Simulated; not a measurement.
# HTa, r2SCANh: a self-consistent calculation at fixed positions

Program: an electronic-structure code (development build), plane waves with its own PAW datasets. The cell is a known structure type with other elements put in, at an estimated volume. It was generated, and needn't be a real material.

## Input

Lengths are in Å, energies in eV and positions fractional. Keys for the starting density, mixing and convergence are left out.

```yaml
crystal:
  lattice:
    - [1.424181, 2.466751, 0.0]
    - [-1.424181, 2.466751, 0.0]
    - [0.0, 0.0, 2.795039]
  atoms:
    - { symbol: H, position: [0.0, 0.0, 0.0] }
    - { symbol: Ta, position: [0.3333, 0.3334, 0.5] }
kpoints:
  mp_grid: { grid: [5, 5, 4], shift: [0, 0, 0] }
magnetization:
  spin_polarized: false
scf:
  occupations: { method: gaussian, width: 0.0127 }
hamiltonian:
  pseudopotentials: { kind: paw }
  xc: r2scanh
basis:
  ecutwfc: 500
```

## Result

The hybrid ran on the mesh above. Its free energy and density were then corrected to a 7×7×6 mesh, by adding the change that an r2SCAN run showed between the two meshes.

- Free energy: -9957.6736 eV per cell, -4978.8368 eV per atom (its zero depends on the PAW datasets)
- Valence electrons: 14
- k-points at the start of the run: 27
- Spin: not polarised

Electrons near each atom are the smooth valence density's integral over a sphere (radii in Å: H 0.66, Ta 1.40). The spheres may overlap, only waves up to 11 Å⁻¹ are summed, and the values aren't ionic charges.

| Atom | Electrons |
|---|---|
| H 1 | 0.69 |
| Ta 2 | 11.56 |

Long-wave Fourier components of the smooth valence density, as its integral over the cell times exp(-iG·r), in electrons:

| h k l | d, Å | Re | Im |
|---|---|---|---|
| 0 0 1 | 2.795 | -5.46 | 0.00 |
| 0 1 0 | 2.467 | -2.00 | -4.36 |
| 1 0 0 | 2.467 | -2.00 | -4.36 |
| 1 1 0 | 2.467 | -2.00 | 4.36 |
| 0 1 1 | 1.849 | 1.77 | 2.46 |
| 0 1 -1 | 1.849 | 1.77 | 2.46 |
| 1 0 1 | 1.849 | 1.77 | 2.46 |
| 1 0 -1 | 1.849 | 1.77 | 2.46 |
| 1 1 1 | 1.849 | 1.77 | -2.46 |
| 1 1 -1 | 1.849 | 1.77 | -2.46 |
| 1 2 0 | 1.424 | 1.62 | 0.00 |
| 1 -1 0 | 1.424 | 1.62 | 0.00 |
| 2 1 0 | 1.424 | 1.61 | 0.00 |
| 0 0 2 | 1.397 | 1.67 | 0.00 |

This state isn't known to be the ground state.
